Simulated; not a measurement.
# As2O6Zn6B2, PBE: a self-consistent calculation at fixed positions

Program: an electronic-structure code (development build), plane waves with its own PAW datasets. The cell is a known structure type with other elements put in, at an estimated volume. It was generated, and needn't be a real material.

## Input

Lengths are in Å, energies in eV and positions fractional. Keys for the starting density, mixing and convergence are left out.

```yaml
crystal:
  lattice:
    - [4.656859, 0.0, 0.0]
    - [-2.32843, 4.03296, 0.0]
    - [0.0, 0.0, 11.461871]
  atoms:
    - { symbol: As, position: [0.0, 0.0, 0.0] }
    - { symbol: As, position: [0.0, 0.0, 0.5] }
    - { symbol: O, position: [0.5225, 0.045, 0.25] }
    - { symbol: O, position: [0.4775, 0.5225, 0.75] }
    - { symbol: O, position: [0.955, 0.4775, 0.25] }
    - { symbol: O, position: [0.4775, 0.955, 0.75] }
    - { symbol: O, position: [0.5225, 0.4775, 0.25] }
    - { symbol: O, position: [0.045, 0.5225, 0.75] }
    - { symbol: Zn, position: [0.33333, 0.66667, 0.09945] }
    - { symbol: Zn, position: [0.66666, 0.33333, 0.59945] }
    - { symbol: Zn, position: [0.33333, 0.66667, 0.40055] }
    - { symbol: Zn, position: [0.66667, 0.33334, 0.90055] }
    - { symbol: B, position: [0.33333, 0.66667, 0.75] }
    - { symbol: B, position: [0.66666, 0.33333, 0.25] }
    - { symbol: Zn, position: [0.0, 0.0, 0.25] }
    - { symbol: Zn, position: [0.0, 0.0, 0.75] }
kpoints:
  mp_grid: { grid: [5, 5, 2], shift: [0.0, 0.0, 0.5] }
magnetization:
  spin_polarized: false
scf:
  occupations: { method: fermi_dirac }
  lower_state_search: "off"
hamiltonian:
  pseudopotentials: { kind: paw }
  xc: pbe
basis:
  ecutwfc: 420
```

## Result

- Free energy: -33334.0853 eV per cell, -2083.3803 eV per atom (its zero depends on the PAW datasets)
- Energy extrapolated to zero smearing: -33334.0533 eV per cell
- Valence electrons: 144
- k-points at the start of the run: 5
- Spin: not polarised

Electrons near each atom are the smooth valence density's integral over a sphere (radii in Å: As 1.40, O 0.95, Zn 1.40, B 1.15). The spheres may overlap, only waves up to 11 Å⁻¹ are summed, and the values aren't ionic charges.

| Atom | Electrons |
|---|---|
| As 1 | 13.83 |
| As 2 | 13.83 |
| O 3 | 6.09 |
| O 4 | 6.09 |
| O 5 | 6.09 |
| O 6 | 6.09 |
| O 7 | 6.09 |
| O 8 | 6.09 |
| Zn 9 | 10.85 |
| Zn 10 | 10.85 |
| Zn 11 | 10.85 |
| Zn 12 | 10.85 |
| B 13 | 8.80 |
| B 14 | 8.80 |
| Zn 15 | 10.98 |
| Zn 16 | 10.98 |

Long-wave Fourier components of the smooth valence density, as its integral over the cell times exp(-iG·r), in electrons:

| h k l | d, Å | Re | Im |
|---|---|---|---|
| 0 0 2 | 5.731 | -19.5 | 0.00 |
| 0 1 0 | 4.033 | 11.3 | 0.00 |
| 1 0 0 | 4.033 | 11.3 | 0.00 |
| 1 -1 0 | 4.033 | 11.3 | 0.00 |
| 0 1 1 | 3.804 | 10.3 | 0.00 |
| 0 1 -1 | 3.804 | -10.3 | 0.00 |
| 1 0 1 | 3.804 | -10.3 | 0.00 |
| 1 0 -1 | 3.804 | 10.3 | 0.00 |
| 1 -1 1 | 3.804 | 10.3 | 0.00 |
| 1 -1 -1 | 3.804 | -10.3 | 0.00 |
| 0 1 2 | 3.298 | 9.41 | 0.00 |
| 0 1 -2 | 3.298 | 9.41 | 0.00 |
| 1 0 2 | 3.298 | 9.41 | 0.00 |
| 1 0 -2 | 3.298 | 9.41 | 0.00 |

This state isn't known to be the ground state.
